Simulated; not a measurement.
# Lu2K2S4, PBE: a self-consistent calculation at fixed positions

Program: an electronic-structure code (development build), plane waves with its own PAW datasets. The cell is strained, with displaced atoms. It was generated, and needn't be a real material.

## Input

Lengths are in Å, energies in eV and positions fractional. Keys for the starting density, mixing and convergence are left out.

```yaml
crystal:
  lattice:
    - [6.058428, 3.541609, -0.021058]
    - [-2.010371, 3.525839, 0.028614]
    - [1.973626, 1.215062, 7.506315]
  atoms:
    - { symbol: Lu, position: [0.996932, 0.500245, 0.498133] }
    - { symbol: Lu, position: [0.514524, 0.003803, 0.495172] }
    - { symbol: K, position: [0.006581, 0.993951, 0.999701] }
    - { symbol: K, position: [0.495358, 0.498348, 0.00165] }
    - { symbol: S, position: [0.26024, 0.49104, 0.709605] }
    - { symbol: S, position: [0.756177, 0.981807, 0.703012] }
    - { symbol: S, position: [0.240181, 0.999742, 0.299367] }
    - { symbol: S, position: [0.720866, 0.517626, 0.294265] }
kpoints:
  mp_grid: { grid: [3, 5, 3], shift: [0.5, 0.0, 0.0] }
magnetization:
  spin_polarized: false
scf:
  occupations: { method: methfessel_paxton, width: 0.0534 }
  lower_state_search: "off"
hamiltonian:
  pseudopotentials: { kind: paw }
  xc: pbe
basis:
  ecutwfc: 420
```

## Result

- Free energy: -36163.1867 eV per cell, -4520.3983 eV per atom (its zero depends on the PAW datasets)
- Energy extrapolated to zero smearing: -36163.1867 eV per cell
- Valence electrons: 92
- k-points at the start of the run: 23
- Spin: not polarised

Electrons near each atom are the smooth valence density's integral over a sphere (radii in Å: Lu 1.40, K 1.40, S 1.32). The spheres may overlap, only waves up to 11 Å⁻¹ are summed, and the values aren't ionic charges.

| Atom | Electrons |
|---|---|
| Lu 1 | 22.68 |
| Lu 2 | 22.75 |
| K 3 | 7.84 |
| K 4 | 7.85 |
| S 5 | 5.32 |
| S 6 | 5.36 |
| S 7 | 5.34 |
| S 8 | 5.37 |

Long-wave Fourier components of the smooth valence density, as its integral over the cell times exp(-iG·r), in electrons:

| h k l | d, Å | Re | Im |
|---|---|---|---|
| 0 0 1 | 7.513 | -36.3 | -0.95 |
| 1 0 0 | 6.712 | -0.70 | 1.83 |
| 1 0 1 | 5.941 | 0.20 | -2.03 |
| 1 0 -1 | 4.407 | -0.02 | -3.59 |
| 0 1 0 | 4.058 | 0.01 | 0.42 |
| 1 0 2 | 3.782 | 0.95 | 1.04 |
| 0 0 2 | 3.756 | 37.7 | 1.75 |
| 0 1 1 | 3.592 | -0.09 | 0.07 |
| 0 1 -1 | 3.550 | -0.43 | 0.72 |
| 1 1 0 | 3.482 | -25.2 | 2.01 |
| 2 0 1 | 3.464 | -23.8 | 1.74 |
| 1 -1 0 | 3.463 | -23.4 | 0.60 |
| 1 1 1 | 3.377 | 35.1 | -1.38 |
| 2 0 0 | 3.356 | 34.6 | -3.65 |

This state isn't known to be the ground state.
